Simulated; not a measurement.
# MgInF5, r2SCAN: a self-consistent calculation at fixed positions

Program: an electronic-structure code (development build), plane waves with its own PAW datasets. The cell is a known structure type with other elements put in, then strained and with its atoms displaced. It was generated, and needn't be a real material.

## Input

Lengths are in Å, energies in eV and positions fractional. Keys for the starting density, mixing and convergence are left out.

```yaml
crystal:
  lattice:
    - [-0.055184, 0.008643, 3.796434]
    - [3.8134, -3.300423, 1.834147]
    - [3.901402, 3.339378, -1.947349]
  atoms:
    - { symbol: Mg, position: [0.013591, 0.004269, 0.001745] }
    - { symbol: In, position: [0.999172, 0.498434, 0.497378] }
    - { symbol: F, position: [0.000833, 0.737627, 0.74963] }
    - { symbol: F, position: [0.014631, 0.251336, 0.265604] }
    - { symbol: F, position: [0.485784, 0.506649, 0.489284] }
    - { symbol: F, position: [0.716994, 0.784517, 0.211556] }
    - { symbol: F, position: [0.290151, 0.215116, 0.783504] }
kpoints:
  mp_grid: { grid: [5, 4, 4], shift: [0.0, 0.5, 0.0] }
magnetization:
  spin_polarized: false
scf:
  occupations: { method: cold, width: 0.0244 }
  lower_state_search: "off"
hamiltonian:
  pseudopotentials: { kind: paw }
  xc: r2scan
basis:
  ecutwfc: 500
```

## Result

- Free energy: -11592.0307 eV per cell, -1656.0044 eV per atom (its zero depends on the PAW datasets)
- Energy extrapolated to zero smearing: -11592.0307 eV per cell
- Valence electrons: 58
- k-points at the start of the run: 40
- Spin: not polarised

Electrons near each atom are the smooth valence density's integral over a sphere (radii in Å: Mg 1.40, In 1.40, F 0.96). The spheres may overlap, only waves up to 11 Å⁻¹ are summed, and the values aren't ionic charges.

| Atom | Electrons |
|---|---|
| Mg 1 | 8.93 |
| In 2 | 13.05 |
| F 3 | 6.83 |
| F 4 | 6.86 |
| F 5 | 6.91 |
| F 6 | 6.81 |
| F 7 | 6.81 |

Long-wave Fourier components of the smooth valence density, as its integral over the cell times exp(-iG·r), in electrons:

| h k l | d, Å | Re | Im |
|---|---|---|---|
| 0 0 1 | 5.061 | -6.09 | -0.62 |
| 0 1 0 | 5.011 | -6.09 | -0.04 |
| 0 1 1 | 3.856 | 22.6 | 0.47 |
| 1 0 -1 | 3.445 | -6.99 | 0.12 |
| 1 1 0 | 3.366 | -7.83 | -0.40 |
| 0 1 -1 | 3.324 | 22.3 | 0.32 |
| 1 0 0 | 3.303 | 18.5 | -1.61 |
| 1 1 -1 | 3.289 | 18.6 | -0.14 |
| 1 0 -2 | 2.541 | -4.14 | -0.72 |
| 1 -1 -1 | 2.534 | -4.12 | -0.33 |
| 0 0 2 | 2.530 | -0.86 | 1.41 |
| 0 2 0 | 2.505 | -0.92 | -1.34 |
| 1 1 1 | 2.483 | -4.13 | -0.55 |
| 1 2 0 | 2.466 | -3.87 | -0.93 |

This state isn't known to be the ground state.
